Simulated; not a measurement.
# Pd2Cl4, PBEsol: a self-consistent calculation at fixed positions

Program: an electronic-structure code (development build), plane waves with its own PAW datasets. The cell is strained, with displaced atoms. It was generated, and needn't be a real material.

## Input

Lengths are in Å, energies in eV and positions fractional. Keys for the starting density, mixing and convergence are left out.

```yaml
crystal:
  lattice:
    - [3.682379, -0.026036, 0.050501]
    - [-0.022824, 3.228158, 0.011464]
    - [0.145802, 0.037754, 10.694288]
  atoms:
    - { symbol: Pd, position: [0.004018, 0.510653, 0.002237] }
    - { symbol: Pd, position: [0.527546, 0.004744, 0.498635] }
    - { symbol: Cl, position: [0.174732, 0.993709, 0.132403] }
    - { symbol: Cl, position: [0.338449, 0.522595, 0.636347] }
    - { symbol: Cl, position: [0.683709, 0.511347, 0.373582] }
    - { symbol: Cl, position: [0.810657, 0.002982, 0.865618] }
kpoints:
  mp_grid: { grid: [5, 6, 2], shift: [0.5, 0.0, 0.5] }
magnetization:
  spin_polarized: false
scf:
  occupations: { method: fermi_dirac }
  lower_state_search: "off"
hamiltonian:
  pseudopotentials: { kind: paw }
  xc: pbesol
basis:
  ecutwfc: 420
```

## Result

- Free energy: -18058.7778 eV per cell, -3009.7963 eV per atom (its zero depends on the PAW datasets)
- Energy extrapolated to zero smearing: -18058.7759 eV per cell
- Valence electrons: 64
- k-points at the start of the run: 30
- Spin: not polarised

Electrons near each atom are the smooth valence density's integral over a sphere (radii in Å: Pd 1.40, Cl 1.28). The spheres may overlap, only waves up to 11 Å⁻¹ are summed, and the values aren't ionic charges.

| Atom | Electrons |
|---|---|
| Pd 1 | 17.56 |
| Pd 2 | 17.75 |
| Cl 3 | 6.34 |
| Cl 4 | 6.29 |
| Cl 5 | 6.44 |
| Cl 6 | 6.26 |

Long-wave Fourier components of the smooth valence density, as its integral over the cell times exp(-iG·r), in electrons:

| h k l | d, Å | Re | Im |
|---|---|---|---|
| 0 0 1 | 10.691 | -0.12 | -0.04 |
| 0 0 2 | 5.346 | 28.8 | -0.13 |
| 1 0 0 | 3.681 | -0.26 | 2.39 |
| 0 0 3 | 3.564 | -0.22 | -1.64 |
| 1 0 1 | 3.510 | 30.1 | -3.56 |
| 1 0 -1 | 3.451 | 30.2 | -2.02 |
| 0 1 0 | 3.228 | 0.06 | 1.37 |
| 0 1 1 | 3.096 | -14.0 | 0.65 |
| 0 1 -1 | 3.084 | -14.0 | 0.71 |
| 1 0 2 | 3.071 | -12.3 | 1.56 |
| 1 0 -2 | 2.994 | 12.2 | 2.38 |
| 0 1 2 | 2.772 | 0.29 | 0.77 |
| 0 1 -2 | 2.754 | -0.54 | -0.11 |
| 0 0 4 | 2.673 | 9.74 | 0.35 |

This state isn't known to be the ground state.
